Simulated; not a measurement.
# Mn2O6Ba2, PBEsol +U: a self-consistent calculation at fixed positions

Program: an electronic-structure code (development build), plane waves with its own PAW datasets. The cell is a known structure type with other elements put in, at an estimated volume. It was generated, and needn't be a real material.

## Input

Lengths are in Å, energies in eV and positions fractional. Keys for the starting density, mixing and convergence are left out.

```yaml
crystal:
  lattice:
    - [3.8853066, 0.0, 0.0]
    - [0.0, 3.8853066, 0.0]
    - [0.0, 0.0, 7.77061321]
  atoms:
    - { symbol: Mn, position: [0.0, 0.0, 0.0], spin: 3.0 }
    - { symbol: Mn, position: [0.0, 0.0, 0.5], spin: 3.0 }
    - { symbol: O, position: [0.5, 0.0, 0.0] }
    - { symbol: O, position: [0.5, 0.0, 0.5] }
    - { symbol: O, position: [0.0, 0.5, 0.0] }
    - { symbol: O, position: [0.0, 0.5, 0.5] }
    - { symbol: O, position: [0.0, 0.0, 0.25] }
    - { symbol: O, position: [0.0, 0.0, 0.75] }
    - { symbol: Ba, position: [0.5, 0.5, 0.25] }
    - { symbol: Ba, position: [0.5, 0.5, 0.75] }
kpoints:
  mp_grid: { grid: [5, 5, 3], shift: [0.5, 0.5, 0.0] }
magnetization:
  spin_polarized: true
scf:
  occupations: { method: fermi_dirac }
hamiltonian:
  pseudopotentials: { kind: paw }
  xc: pbesol
  hubbard:
    projectors: all-electron-ortho-atomic
    sites: [{ species: Mn, l: d, u_eff: 6.87 }]
basis:
  ecutwfc: 420
```

## Result

- Free energy: -22826.4312 eV per cell, -2282.6431 eV per atom (its zero depends on the PAW datasets)
- Energy extrapolated to zero smearing: -22826.3608 eV per cell
- Valence electrons: 86
- k-points at the start of the run: 12
- Spin: collinear
- Total spin moment of the cell: about 6.0 μB

Electrons near each atom are the smooth valence density's integral over a sphere (radii in Å: Mn 1.40, O 0.95, Ba 1.40). The spheres may overlap, only waves up to 11 Å⁻¹ are summed, and the values aren't ionic charges. The spin moments are the program's own, from other spheres that don't overlap.

| Atom | Electrons | Spin moment, μB |
|---|---|---|
| Mn 1 | 15.39 | 3.33 |
| Mn 2 | 15.39 | 3.33 |
| O 3 | 5.67 | -0.26 |
| O 4 | 5.67 | -0.26 |
| O 5 | 5.67 | -0.26 |
| O 6 | 5.67 | -0.26 |
| O 7 | 5.67 | -0.26 |
| O 8 | 5.67 | -0.26 |
| Ba 9 | 7.51 | 0.00 |
| Ba 10 | 7.51 | 0.00 |

Long-wave Fourier components of the smooth valence density, as its integral over the cell times exp(-iG·r), in electrons:

| h k l | d, Å | Re | Im |
|---|---|---|---|
| 0 0 2 | 3.885 | 23.0 | 0.00 |
| 0 1 0 | 3.885 | 23.0 | 0.00 |
| 1 0 0 | 3.885 | 23.0 | 0.00 |
| 0 1 2 | 2.747 | 16.5 | 0.00 |
| 0 1 -2 | 2.747 | 16.5 | 0.00 |
| 1 0 2 | 2.747 | 16.5 | 0.00 |
| 1 0 -2 | 2.747 | 16.5 | 0.00 |
| 1 1 0 | 2.747 | 16.5 | 0.00 |
| 1 -1 0 | 2.747 | 16.5 | 0.00 |
| 1 1 2 | 2.243 | -7.50 | 0.00 |
| 1 1 -2 | 2.243 | -7.50 | 0.00 |
| 1 -1 2 | 2.243 | -7.50 | 0.00 |
| 1 -1 -2 | 2.243 | -7.50 | 0.00 |
| 0 0 4 | 1.943 | 33.3 | 0.00 |

This state isn't known to be the ground state.
